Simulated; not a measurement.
# Br8Li2, r2SCAN: a self-consistent calculation at fixed positions

Program: an electronic-structure code (development build), plane waves with its own PAW datasets. The cell is a known structure type with other elements put in, at an estimated volume. It was generated, and needn't be a real material.

## Input

Lengths are in Å, energies in eV and positions fractional. Keys for the starting density, mixing and convergence are left out.

```yaml
crystal:
  lattice:
    - [-4.274964, 4.274964, 3.817716]
    - [4.274964, -4.274964, 3.817716]
    - [4.274964, 4.274964, -3.817716]
  atoms:
    - { symbol: Br, position: [0.352, 0.795, 0.557] }
    - { symbol: Br, position: [0.795, 0.738, 0.443] }
    - { symbol: Br, position: [0.738, 0.795, 0.943] }
    - { symbol: Br, position: [0.795, 0.352, 0.057] }
    - { symbol: Br, position: [0.648, 0.205, 0.443] }
    - { symbol: Br, position: [0.205, 0.648, 0.943] }
    - { symbol: Br, position: [0.262, 0.205, 0.057] }
    - { symbol: Br, position: [0.205, 0.262, 0.557] }
    - { symbol: Li, position: [0.125, 0.875, 0.25] }
    - { symbol: Li, position: [0.875, 0.125, 0.75] }
kpoints:
  mp_grid: { grid: [3, 3, 3], shift: [0.5, 0.5, 0.5] }
magnetization:
  spin_polarized: false
scf:
  occupations: { method: fermi_dirac }
  lower_state_search: "off"
hamiltonian:
  pseudopotentials: { kind: paw }
  xc: r2scan
total_charge: -2
basis:
  ecutwfc: 500
```

## Result

- Free energy: -22751.9806 eV per cell, -2275.1981 eV per atom (its zero depends on the PAW datasets)
- Energy extrapolated to zero smearing: -22751.7489 eV per cell
- Valence electrons: 64
- k-points at the start of the run: 6
- Spin: not polarised

Electrons near each atom are the smooth valence density's integral over a sphere (radii in Å: Br 1.40, Li 1.40). The spheres may overlap, only waves up to 11 Å⁻¹ are summed, and the values aren't ionic charges.

| Atom | Electrons |
|---|---|
| Br 1 | 6.00 |
| Br 2 | 6.00 |
| Br 3 | 6.00 |
| Br 4 | 6.00 |
| Br 5 | 6.00 |
| Br 6 | 6.00 |
| Br 7 | 6.00 |
| Br 8 | 6.00 |
| Li 9 | 2.57 |
| Li 10 | 2.57 |

Long-wave Fourier components of the smooth valence density, as its integral over the cell times exp(-iG·r), in electrons:

| h k l | d, Å | Re | Im |
|---|---|---|---|
| 0 1 0 | 5.695 | 2.12 | 0.00 |
| 0 1 -1 | 5.695 | -2.12 | 0.00 |
| 1 0 0 | 5.695 | 2.12 | 0.00 |
| 1 0 -1 | 5.695 | 2.12 | 0.00 |
| 1 -1 1 | 4.275 | -8.53 | 0.00 |
| 1 -1 -1 | 4.275 | 8.53 | 0.00 |
| 0 1 1 | 3.419 | -4.98 | 0.00 |
| 0 1 -2 | 3.419 | 4.98 | 0.00 |
| 1 0 1 | 3.419 | 4.98 | 0.00 |
| 1 0 -2 | 3.419 | 4.98 | 0.00 |
| 1 -2 0 | 3.419 | 4.98 | 0.00 |
| 1 -2 1 | 3.419 | 4.98 | 0.00 |
| 2 -1 0 | 3.419 | 4.98 | 0.00 |
| 2 -1 -1 | 3.419 | -4.98 | 0.00 |

This state isn't known to be the ground state.
